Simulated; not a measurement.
# Pt3Ho, a composed functional: a self-consistent calculation at fixed positions

Program: an electronic-structure code (development build), plane waves with its own PAW datasets. The cell is a known structure type with other elements put in, at an estimated volume. It was generated, and needn't be a real material.

## Input

Lengths are in Å, energies in eV and positions fractional. Keys for the starting density, mixing and convergence are left out.

```yaml
crystal:
  lattice:
    - [4.007465, 0.0, 0.0]
    - [0.0, 4.007465, 0.0]
    - [0.0, 0.0, 4.007465]
  atoms:
    - { symbol: Pt, position: [0.0, 0.5, 0.5], spin: 0.0 }
    - { symbol: Pt, position: [0.5, 0.0, 0.5], spin: 0.0 }
    - { symbol: Pt, position: [0.5, 0.5, 0.0], spin: 0.0 }
    - { symbol: Ho, position: [0.0, 0.0, 0.0], spin: 4.0 }
kpoints:
  mp_grid: { grid: [3, 3, 3], shift: [0, 0, 0] }
magnetization:
  spin_polarized: true
scf:
  occupations: { method: fermi_dirac }
hamiltonian:
  pseudopotentials: { kind: paw }
  xc:
    exchange: hjs_pbesol
    correlation: pbesol
    exx: { coeff: 0.274, omega: 0.188 }
basis:
  ecutwfc: 420
```

## Result

The hybrid ran on the mesh above. Its free energy and density were then corrected to a 5×5×5 mesh, by adding the change that a PBEsol run showed between the two meshes.

- Free energy: -48521.3026 eV per cell, -12130.3256 eV per atom (its zero depends on the PAW datasets)
- Valence electrons: 75
- Spin: collinear
- Total spin moment of the cell: about 4.3 μB

Electrons near each atom are the smooth valence density's integral over a sphere (radii in Å: Pt 1.40, Ho 1.40). The spheres may overlap, only waves up to 11 Å⁻¹ are summed, and the values aren't ionic charges. The spin moments are the program's own, from other spheres that don't overlap.

| Atom | Electrons | Spin moment, μB |
|---|---|---|
| Pt 1 | 17.17 | 0.00 |
| Pt 2 | 17.17 | 0.00 |
| Pt 3 | 17.17 | 0.00 |
| Ho 4 | 19.13 | 4.06 |

Long-wave Fourier components of the smooth valence density, as its integral over the cell times exp(-iG·r), in electrons:

| h k l | d, Å | Re | Im |
|---|---|---|---|
| 0 0 1 | 4.008 | 2.44 | 0.00 |
| 0 1 0 | 4.008 | 2.45 | 0.00 |
| 1 0 0 | 4.008 | 2.44 | 0.00 |
| 0 1 1 | 2.834 | 2.57 | 0.00 |
| 0 1 -1 | 2.834 | 2.57 | 0.00 |
| 1 0 1 | 2.834 | 2.57 | 0.00 |
| 1 0 -1 | 2.834 | 2.58 | 0.00 |
| 1 1 0 | 2.834 | 2.57 | 0.00 |
| 1 -1 0 | 2.834 | 2.57 | 0.00 |
| 1 1 1 | 2.314 | 34.8 | 0.00 |
| 1 1 -1 | 2.314 | 34.8 | 0.00 |
| 1 -1 1 | 2.314 | 34.8 | 0.00 |
| 1 -1 -1 | 2.314 | 34.8 | 0.00 |
| 0 0 2 | 2.004 | 28.4 | 0.00 |

This state isn't known to be the ground state. An open f shell has many self-consistent states, and a run often ends in a higher one.
